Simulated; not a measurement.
# Ca2O2Au, a composed functional: a self-consistent calculation at fixed positions

Program: an electronic-structure code (development build), plane waves with its own PAW datasets. The cell is a known structure type with other elements put in, then strained and with its atoms displaced. It was generated, and needn't be a real material.

## Input

Lengths are in Å, energies in eV and positions fractional. Keys for the starting density, mixing and convergence are left out.

```yaml
crystal:
  lattice:
    - [1.964667, 3.465327, 0.012226]
    - [-1.857076, 3.40321, -0.056519]
    - [0.120329, -0.044761, 6.77481]
  atoms:
    - { symbol: Ca, position: [0.36283, 0.244131, 0.313456] }
    - { symbol: Ca, position: [0.631215, 0.707898, 0.710954] }
    - { symbol: O, position: [0.405874, 0.245979, 0.602035] }
    - { symbol: O, position: [0.655033, 0.638454, 0.377539] }
    - { symbol: Au, position: [0.981875, 0.01834, 0.000119] }
kpoints:
  mp_grid: { grid: [3, 3, 2], shift: [0, 0, 0] }
magnetization:
  spin_polarized: false
scf:
  occupations: { method: fermi_dirac }
hamiltonian:
  pseudopotentials: { kind: paw }
  xc: { exchange: pbe, correlation: pbe, exx: { coeff: 0.308 } }
basis:
  ecutwfc: 420
```

## Result

The hybrid ran on the mesh above. Its free energy and density were then corrected to a 5×6×3 mesh, by adding the change that a PBE run showed between the two meshes.

- Free energy: -17921.3680 eV per cell, -3584.2736 eV per atom (its zero depends on the PAW datasets)
- Valence electrons: 51
- k-points at the start of the run: 10
- Spin: not polarised

Electrons near each atom are the smooth valence density's integral over a sphere (radii in Å: Ca 1.40, O 0.95, Au 1.40). The spheres may overlap, only waves up to 11 Å⁻¹ are summed, and the values aren't ionic charges.

| Atom | Electrons |
|---|---|
| Ca 1 | 9.01 |
| Ca 2 | 8.85 |
| O 3 | 5.73 |
| O 4 | 5.63 |
| Au 5 | 17.77 |

Long-wave Fourier components of the smooth valence density, as its integral over the cell times exp(-iG·r), in electrons:

| h k l | d, Å | Re | Im |
|---|---|---|---|
| 0 0 1 | 6.771 | 2.78 | -0.18 |
| 1 1 0 | 3.433 | 0.57 | -2.14 |
| 0 0 2 | 3.385 | 4.64 | 1.72 |
| 1 0 0 | 3.384 | -2.33 | 2.63 |
| 0 1 0 | 3.292 | 8.17 | -2.90 |
| 1 1 -1 | 3.079 | 15.0 | -0.55 |
| 1 0 1 | 3.058 | 15.4 | 0.53 |
| 1 1 1 | 3.045 | 20.1 | 0.39 |
| 0 1 -1 | 3.006 | 19.3 | 0.21 |
| 1 0 -1 | 2.997 | 22.8 | 2.15 |
| 0 1 1 | 2.918 | 8.56 | 1.21 |
| 1 1 -2 | 2.427 | 10.8 | 2.53 |
| 1 0 2 | 2.424 | 12.3 | 0.27 |
| 0 1 -2 | 2.406 | 11.4 | -0.87 |

This state isn't known to be the ground state.
